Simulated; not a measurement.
# S8Lu4Cd2, r2SCAN: a self-consistent calculation at fixed positions

Program: an electronic-structure code (development build), plane waves with its own PAW datasets. The cell is strained, with displaced atoms. It was generated, and needn't be a real material.

## Input

Lengths are in Å, energies in eV and positions fractional. Keys for the starting density, mixing and convergence are left out.

```yaml
crystal:
  lattice:
    - [0.017592, 5.172373, 5.317039]
    - [5.439342, -0.059592, 5.394223]
    - [5.516708, 5.326922, -0.136957]
  atoms:
    - { symbol: S, position: [0.359216, 0.372136, 0.386924] }
    - { symbol: S, position: [0.384337, 0.895822, 0.850452] }
    - { symbol: S, position: [0.370489, 0.377637, 0.864313] }
    - { symbol: S, position: [0.838475, 0.37475, 0.887679] }
    - { symbol: S, position: [0.870472, 0.380986, 0.371409] }
    - { symbol: S, position: [0.876568, 0.885746, 0.850354] }
    - { symbol: S, position: [0.37287, 0.852685, 0.413557] }
    - { symbol: S, position: [0.885944, 0.819983, 0.414034] }
    - { symbol: Lu, position: [0.638912, 0.628859, 0.560146] }
    - { symbol: Lu, position: [0.1527, 0.576424, 0.654279] }
    - { symbol: Lu, position: [0.642665, 0.619653, 0.08444] }
    - { symbol: Lu, position: [0.637283, 0.142825, 0.614634] }
    - { symbol: Cd, position: [0.022099, 0.978309, 0.985492] }
    - { symbol: Cd, position: [0.281158, 0.204072, 0.270434] }
kpoints:
  mp_grid: { grid: [3, 3, 3], shift: [0.5, 0.5, 0.0] }
magnetization:
  spin_polarized: false
scf:
  occupations: { method: fermi_dirac }
  lower_state_search: "off"
hamiltonian:
  pseudopotentials: { kind: paw }
  xc: r2scan
basis:
  ecutwfc: 500
```

## Result

- Free energy: -82779.9123 eV per cell, -5912.8509 eV per atom (its zero depends on the PAW datasets)
- Energy extrapolated to zero smearing: -82779.9123 eV per cell
- Valence electrons: 188
- k-points at the start of the run: 14
- Spin: not polarised

Electrons near each atom are the smooth valence density's integral over a sphere (radii in Å: S 1.32, Lu 1.40, Cd 1.40). The spheres may overlap, only waves up to 11 Å⁻¹ are summed, and the values aren't ionic charges.

| Atom | Electrons |
|---|---|
| S 1 | 5.57 |
| S 2 | 5.57 |
| S 3 | 5.61 |
| S 4 | 5.51 |
| S 5 | 5.60 |
| S 6 | 5.59 |
| S 7 | 5.79 |
| S 8 | 5.49 |
| Lu 9 | 23.31 |
| Lu 10 | 23.09 |
| Lu 11 | 22.88 |
| Lu 12 | 22.93 |
| Cd 13 | 18.99 |
| Cd 14 | 19.03 |

Long-wave Fourier components of the smooth valence density, as its integral over the cell times exp(-iG·r), in electrons:

| h k l | d, Å | Re | Im |
|---|---|---|---|
| 0 0 1 | 6.366 | -18.4 | 17.2 |
| 0 1 0 | 6.246 | -16.2 | 10.5 |
| 1 1 1 | 6.152 | -17.5 | -7.50 |
| 1 0 0 | 6.123 | -16.1 | 13.5 |
| 0 1 1 | 5.468 | 5.09 | 1.90 |
| 1 1 0 | 5.421 | -3.45 | -1.99 |
| 1 0 1 | 5.276 | 11.2 | 4.10 |
| 1 0 -1 | 3.870 | 28.8 | -7.41 |
| 0 1 -1 | 3.858 | 26.9 | 10.3 |
| 1 1 2 | 3.830 | 35.9 | -27.1 |
| 1 2 1 | 3.830 | 29.5 | 15.4 |
| 1 -1 0 | 3.764 | 29.8 | -8.71 |
| 2 1 1 | 3.708 | 29.9 | -5.69 |
| 0 1 2 | 3.322 | 18.3 | 53.1 |

This state isn't known to be the ground state.
